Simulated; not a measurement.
# P3, a composed functional: a self-consistent calculation at fixed positions

Program: an electronic-structure code (development build), plane waves with its own PAW datasets. The cell is a known structure type with other elements put in, then strained and with its atoms displaced. It was generated, and needn't be a real material.

## Input

Lengths are in Å, energies in eV and positions fractional. Keys for the starting density, mixing and convergence are left out.

```yaml
crystal:
  lattice:
    - [3.508949, 0.123541, 0.015242]
    - [-1.647485, 2.972451, -0.000521]
    - [0.020253, 0.010893, 4.546577]
  atoms:
    - { symbol: P, position: [0.731675, 0.046514, 0.363467] }
    - { symbol: P, position: [0.943538, 0.687555, 0.690429] }
    - { symbol: P, position: [0.241158, 0.276567, 0.00603] }
kpoints:
  mp_grid: { grid: [6, 6, 4], shift: [0.0, 0.5, 0.0] }
magnetization:
  spin_polarized: false
scf:
  occupations: { method: fermi_dirac, width: 0.0373 }
  lower_state_search: "off"
hamiltonian:
  pseudopotentials: { kind: paw }
  xc: { exchange: r2scan, correlation: pbe }
basis:
  ecutwfc: 500
```

## Result

- Free energy: -2276.3850 eV per cell, -758.7950 eV per atom (its zero depends on the PAW datasets)
- Energy extrapolated to zero smearing: -2276.3815 eV per cell
- Valence electrons: 15
- k-points at the start of the run: 72
- Spin: not polarised

Electrons near each atom are the smooth valence density's integral over a sphere (radii in Å: P 1.39). The spheres may overlap, only waves up to 11 Å⁻¹ are summed, and the values aren't ionic charges.

| Atom | Electrons |
|---|---|
| P 1 | 4.63 |
| P 2 | 4.71 |
| P 3 | 4.60 |

Long-wave Fourier components of the smooth valence density, as its integral over the cell times exp(-iG·r), in electrons:

| h k l | d, Å | Re | Im |
|---|---|---|---|
| 0 0 1 | 4.546 | -0.07 | 0.42 |
| 1 0 0 | 3.129 | 1.63 | 0.63 |
| 0 1 0 | 3.029 | 0.71 | -0.59 |
| 1 -1 0 | 2.944 | 0.88 | 0.22 |
| 1 0 1 | 2.589 | 0.19 | -0.92 |
| 1 0 -1 | 2.566 | -0.67 | -3.07 |
| 0 1 1 | 2.526 | -1.91 | -2.39 |
| 0 1 -1 | 2.516 | 0.48 | -0.04 |
| 1 -1 1 | 2.477 | 2.89 | 0.23 |
| 1 -1 -1 | 2.465 | -0.37 | -0.25 |
| 0 0 2 | 2.273 | 0.08 | 0.19 |
| 1 0 2 | 1.848 | -0.08 | -0.14 |
| 1 0 -2 | 1.831 | -0.03 | -0.01 |
| 0 1 2 | 1.822 | 0.03 | -0.02 |

This state isn't known to be the ground state.
